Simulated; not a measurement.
# Ba3MgV2O9, PBE +U: a self-consistent calculation at fixed positions

Program: an electronic-structure code (development build), plane waves with its own PAW datasets. The cell is a known structure type with other elements put in, then strained and with its atoms displaced. It was generated, and needn't be a real material.

## Input

Lengths are in Å, energies in eV and positions fractional. Keys for the starting density, mixing and convergence are left out.

```yaml
crystal:
  lattice:
    - [5.621911, -0.023821, 0.018227]
    - [-2.83158, 4.85289, -0.012489]
    - [0.022394, -0.004789, 6.896642]
  atoms:
    - { symbol: Ba, position: [0.338335, 0.678346, 0.650024] }
    - { symbol: Ba, position: [0.678429, 0.322742, 0.348763] }
    - { symbol: Ba, position: [0.971287, 0.972192, 0.015579] }
    - { symbol: Mg, position: [0.98469, 0.997642, 0.516776] }
    - { symbol: V, position: [0.34323, 0.682582, 0.182786] }
    - { symbol: V, position: [0.635075, 0.330235, 0.81951] }
    - { symbol: O, position: [0.478578, 0.994394, 0.998807] }
    - { symbol: O, position: [0.035877, 0.537086, 0.983276] }
    - { symbol: O, position: [0.496513, 0.478965, 0.01388] }
    - { symbol: O, position: [0.170509, 0.306992, 0.335347] }
    - { symbol: O, position: [0.662565, 0.84803, 0.31589] }
    - { symbol: O, position: [0.157945, 0.80303, 0.316913] }
    - { symbol: O, position: [0.325026, 0.159453, 0.688053] }
    - { symbol: O, position: [0.822594, 0.661949, 0.671649] }
    - { symbol: O, position: [0.799268, 0.142168, 0.64408] }
kpoints:
  mp_grid: { grid: [4, 4, 3], shift: [0.0, 0.5, 0.0] }
magnetization:
  spin_polarized: true
scf:
  occupations: { method: methfessel_paxton, width: 0.028 }
hamiltonian:
  pseudopotentials: { kind: paw }
  xc: pbe
  hubbard:
    projectors: all-electron-ortho-atomic
    sites: [{ species: V, l: d, u: 5.95, j: 0.64 }]
basis:
  ecutwfc: 420
```

## Result

- Free energy: -30708.5362 eV per cell, -2047.2357 eV per atom (its zero depends on the PAW datasets)
- Energy extrapolated to zero smearing: -30708.5362 eV per cell
- Valence electrons: 120
- k-points at the start of the run: 24
- Spin: collinear, with every site's spin moment under 0.01 μB

Electrons near each atom are the smooth valence density's integral over a sphere (radii in Å: Ba 1.40, Mg 1.40, V 1.40, O 0.95). The spheres may overlap, only waves up to 11 Å⁻¹ are summed, and the values aren't ionic charges.

| Atom | Electrons |
|---|---|
| Ba 1 | 7.47 |
| Ba 2 | 7.48 |
| Ba 3 | 7.48 |
| Mg 4 | 10.29 |
| V 5 | 13.35 |
| V 6 | 13.08 |
| O 7 | 5.67 |
| O 8 | 5.63 |
| O 9 | 5.67 |
| O 10 | 5.66 |
| O 11 | 5.75 |
| O 12 | 5.73 |
| O 13 | 5.74 |
| O 14 | 5.71 |
| O 15 | 5.72 |

Long-wave Fourier components of the smooth valence density, as its integral over the cell times exp(-iG·r), in electrons:

| h k l | d, Å | Re | Im |
|---|---|---|---|
| 0 0 1 | 6.896 | 0.37 | -0.32 |
| 1 -1 0 | 4.880 | -2.09 | -0.89 |
| 1 0 0 | 4.844 | -5.21 | -0.10 |
| 0 1 0 | 4.841 | 1.02 | 2.54 |
| 1 -1 1 | 3.995 | 7.53 | -1.64 |
| 1 0 1 | 3.973 | -26.0 | -4.51 |
| 1 -1 -1 | 3.972 | -26.5 | -5.69 |
| 0 1 -1 | 3.965 | -26.4 | 2.63 |
| 0 1 1 | 3.960 | 3.86 | 2.17 |
| 1 0 -1 | 3.955 | 1.47 | -2.21 |
| 0 0 2 | 3.448 | -4.42 | -2.78 |
| 1 -1 2 | 2.825 | 17.7 | -0.40 |
| 1 0 2 | 2.816 | 5.50 | 0.89 |
| 2 -1 0 | 2.811 | 17.8 | 4.07 |

This state isn't known to be the ground state.
